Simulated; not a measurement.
# RhTe, r2SCAN: a self-consistent calculation at fixed positions

Program: an electronic-structure code (development build), plane waves with its own PAW datasets. The cell is a crystal's, with a point defect. It was generated, and needn't be a real material.

## Input

Lengths are in Å, energies in eV and positions fractional. Keys for the starting density, mixing and convergence are left out.

```yaml
crystal:
  lattice:
    - [4.00196, -0.104119, -0.147733]
    - [-2.09115, 3.467732, 0.086552]
    - [-0.204571, 0.020284, 5.725864]
  atoms:
    - { symbol: Rh, position: [0.991846, 0.981909, 0.002569] }
    - { symbol: Te, position: [0.669751, 0.34746, 0.752579] }
kpoints:
  mp_grid: { grid: [5, 5, 3], shift: [0.5, 0.0, 0.0] }
magnetization:
  spin_polarized: false
scf:
  occupations: { method: fermi_dirac }
  lower_state_search: "off"
hamiltonian:
  pseudopotentials: { kind: paw }
  xc: r2scan
basis:
  ecutwfc: 500
```

## Result

- Free energy: -13408.9796 eV per cell, -6704.4898 eV per atom (its zero depends on the PAW datasets)
- Energy extrapolated to zero smearing: -13408.9477 eV per cell
- Valence electrons: 33
- k-points at the start of the run: 38
- Spin: not polarised

Electrons near each atom are the smooth valence density's integral over a sphere (radii in Å: Rh 1.40, Te 1.40). The spheres may overlap, only waves up to 11 Å⁻¹ are summed, and the values aren't ionic charges.

| Atom | Electrons |
|---|---|
| Rh 1 | 15.97 |
| Te 2 | 14.01 |

Long-wave Fourier components of the smooth valence density, as its integral over the cell times exp(-iG·r), in electrons:

| h k l | d, Å | Re | Im |
|---|---|---|---|
| 0 0 1 | 5.714 | 15.0 | 13.3 |
| 1 -1 0 | 3.525 | 7.36 | -10.3 |
| 0 1 0 | 3.412 | 5.76 | -7.16 |
| 1 0 0 | 3.369 | 6.69 | 9.64 |
| 1 -1 -1 | 3.093 | 2.30 | 3.43 |
| 1 0 -1 | 2.980 | 18.7 | 5.21 |
| 0 1 1 | 2.935 | 17.8 | -4.21 |
| 0 1 -1 | 2.924 | 2.86 | 6.39 |
| 1 -1 1 | 2.915 | 18.5 | -4.81 |
| 0 0 2 | 2.857 | 1.47 | 0.21 |
| 1 0 1 | 2.830 | 2.36 | -3.68 |
| 1 -1 -2 | 2.295 | 11.1 | 6.11 |
| 1 0 -2 | 2.245 | 11.4 | -5.35 |
| 0 1 2 | 2.195 | 11.6 | 6.04 |

This state isn't known to be the ground state.
